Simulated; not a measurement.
# Mn4P4Rb4, a composed functional: a self-consistent calculation at fixed positions

Program: an electronic-structure code (development build), plane waves with its own PAW datasets. The cell is a slab in vacuum. It was generated, and needn't be a real material.

## Input

Lengths are in Å, energies in eV and positions fractional. Keys for the starting density, mixing and convergence are left out.

```yaml
crystal:
  lattice:
    - [4.31913, 0.0, 0.0]
    - [-0.012811, -7.993395, 0.0]
    - [0.0, 0.0, 23.67359757]
  atoms:
    - { symbol: Mn, position: [0.979277, 0.99251, 0.35921465] }
    - { symbol: Mn, position: [0.981977, 0.018278, 0.54333984] }
    - { symbol: Mn, position: [0.51328, 0.991712, 0.45403233] }
    - { symbol: Mn, position: [0.488912, 0.993818, 0.6386961] }
    - { symbol: P, position: [0.496908, 0.822186, 0.36198031] }
    - { symbol: P, position: [0.500401, 0.82811, 0.55045816] }
    - { symbol: P, position: [0.993553, 0.165925, 0.45605732] }
    - { symbol: P, position: [0.99669, 0.176399, 0.63739486] }
    - { symbol: Rb, position: [0.510448, 0.368773, 0.35904978] }
    - { symbol: Rb, position: [0.492944, 0.362065, 0.54839512] }
    - { symbol: Rb, position: [0.004278, 0.653648, 0.45715817] }
    - { symbol: Rb, position: [0.014065, 0.621233, 0.64095022] }
kpoints:
  mp_grid: { grid: [4, 3, 1], shift: [0.0, 0.0, 0.0] }
magnetization:
  spin_polarized: false
scf:
  occupations: { method: cold, width: 0.0199 }
  lower_state_search: "off"
hamiltonian:
  pseudopotentials: { kind: paw }
  xc:
    exchange: { pbe: { weight: 1.0, kappa: 1.154, mu: 0.1642 } }
    correlation: pbesol
efield:
  axis: 3
  dipole_correction: true
basis:
  ecutwfc: 420
```

## Result

- Free energy: -31509.5793 eV per cell, -2625.7983 eV per atom (its zero depends on the PAW datasets)
- Energy extrapolated to zero smearing: -31509.5792 eV per cell
- Valence electrons: 116
- k-points at the start of the run: 7
- Spin: not polarised

Electrons near each atom are the smooth valence density's integral over a sphere (radii in Å: Mn 1.40, P 1.39, Rb 1.40). The spheres may overlap, only waves up to 11 Å⁻¹ are summed, and the values aren't ionic charges.

| Atom | Electrons |
|---|---|
| Mn 1 | 14.05 |
| Mn 2 | 14.25 |
| Mn 3 | 14.19 |
| Mn 4 | 14.08 |
| P 5 | 4.29 |
| P 6 | 4.38 |
| P 7 | 4.43 |
| P 8 | 4.27 |
| Rb 9 | 7.46 |
| Rb 10 | 7.49 |
| Rb 11 | 7.50 |
| Rb 12 | 7.46 |

Long-wave Fourier components of the smooth valence density, as the integral over the cell of the density times exp(-iG·r), in electrons:

| h k l | d, Å | Re | Im |
|---|---|---|---|
| 0 0 1 | 23.674 | -91.7 | 0.12 |
| 0 0 2 | 11.837 | 36.5 | -0.48 |
| 0 1 0 | 7.993 | 44.6 | 0.56 |
| 0 0 3 | 7.891 | 11.4 | 0.94 |
| 0 1 1 | 7.573 | -36.1 | -1.12 |
| 0 1 -1 | 7.573 | -35.4 | 0.64 |
| 0 1 2 | 6.624 | 14.6 | 0.70 |
| 0 1 -2 | 6.624 | 16.2 | -1.60 |
| 0 0 4 | 5.918 | -25.3 | -0.99 |
| 0 1 3 | 5.616 | 6.65 | 0.14 |
| 0 1 -3 | 5.616 | -0.53 | 1.73 |
| 0 1 4 | 4.756 | -16.1 | -0.46 |
| 0 1 -4 | 4.756 | -2.52 | -1.16 |
| 0 0 5 | 4.735 | 7.84 | 0.34 |

This state isn't known to be the ground state. Spin polarisation was switched off, and a magnetic state may lie much lower.
